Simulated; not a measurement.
# IrO6Ba2La, a composed functional: a self-consistent calculation at fixed positions

Program: an electronic-structure code (development build), plane waves with its own PAW datasets. The cell is a known structure type with other elements put in, at an estimated volume. It was generated, and needn't be a real material.

## Input

Lengths are in Å, energies in eV and positions fractional. Keys for the starting density, mixing and convergence are left out.

```yaml
crystal:
  lattice:
    - [0.0, 4.181154, 4.181154]
    - [4.181154, 0.0, 4.181154]
    - [4.181154, 4.181154, 0.0]
  atoms:
    - { symbol: Ir, position: [0.5, 0.5, 0.5] }
    - { symbol: O, position: [0.7326, 0.2674, 0.2674] }
    - { symbol: O, position: [0.2674, 0.7326, 0.2674] }
    - { symbol: O, position: [0.2674, 0.7326, 0.7326] }
    - { symbol: O, position: [0.7326, 0.2674, 0.7326] }
    - { symbol: O, position: [0.2674, 0.2674, 0.7326] }
    - { symbol: O, position: [0.7326, 0.7326, 0.2674] }
    - { symbol: Ba, position: [0.25, 0.25, 0.25] }
    - { symbol: Ba, position: [0.75, 0.75, 0.75] }
    - { symbol: La, position: [0.0, 0.0, 0.0] }
kpoints:
  mp_grid: { grid: [4, 4, 4], shift: [0.0, 0.0, 0.0] }
magnetization:
  spin_polarized: false
scf:
  occupations: { method: fermi_dirac }
  lower_state_search: "off"
hamiltonian:
  pseudopotentials: { kind: paw }
  xc: { exchange: rpbe, correlation: lda }
basis:
  ecutwfc: 420
```

## Result

- Free energy: -33878.7965 eV per cell, -3387.8797 eV per atom (its zero depends on the PAW datasets)
- Energy extrapolated to zero smearing: -33878.6784 eV per cell
- Valence electrons: 84
- k-points at the start of the run: 8
- Spin: not polarised

Electrons near each atom are the smooth valence density's integral over a sphere (radii in Å: Ir 1.40, O 0.95, Ba 1.40, La 1.40). The spheres may overlap, only waves up to 11 Å⁻¹ are summed, and the values aren't ionic charges.

| Atom | Electrons |
|---|---|
| Ir 1 | 16.84 |
| O 2 | 5.78 |
| O 3 | 5.78 |
| O 4 | 5.78 |
| O 5 | 5.78 |
| O 6 | 5.78 |
| O 7 | 5.78 |
| Ba 8 | 7.41 |
| Ba 9 | 7.41 |
| La 10 | 8.73 |

Long-wave Fourier components of the smooth valence density, as its integral over the cell times exp(-iG·r), in electrons:

| h k l | d, Å | Re | Im |
|---|---|---|---|
| 0 0 1 | 4.828 | -9.69 | 0.00 |
| 0 1 0 | 4.828 | -9.69 | 0.00 |
| 1 0 0 | 4.828 | -9.69 | 0.00 |
| 1 1 1 | 4.828 | -9.69 | 0.00 |
| 0 1 1 | 4.181 | 18.7 | 0.00 |
| 1 0 1 | 4.181 | 18.7 | 0.00 |
| 1 1 0 | 4.181 | 18.7 | 0.00 |
| 0 1 -1 | 2.957 | 11.7 | 0.00 |
| 1 0 -1 | 2.957 | 11.7 | 0.00 |
| 1 1 2 | 2.957 | 11.7 | 0.00 |
| 1 2 1 | 2.957 | 11.7 | 0.00 |
| 1 -1 0 | 2.957 | 11.7 | 0.00 |
| 2 1 1 | 2.957 | 11.7 | 0.00 |
| 0 1 2 | 2.521 | -4.30 | 0.00 |

This state isn't known to be the ground state.
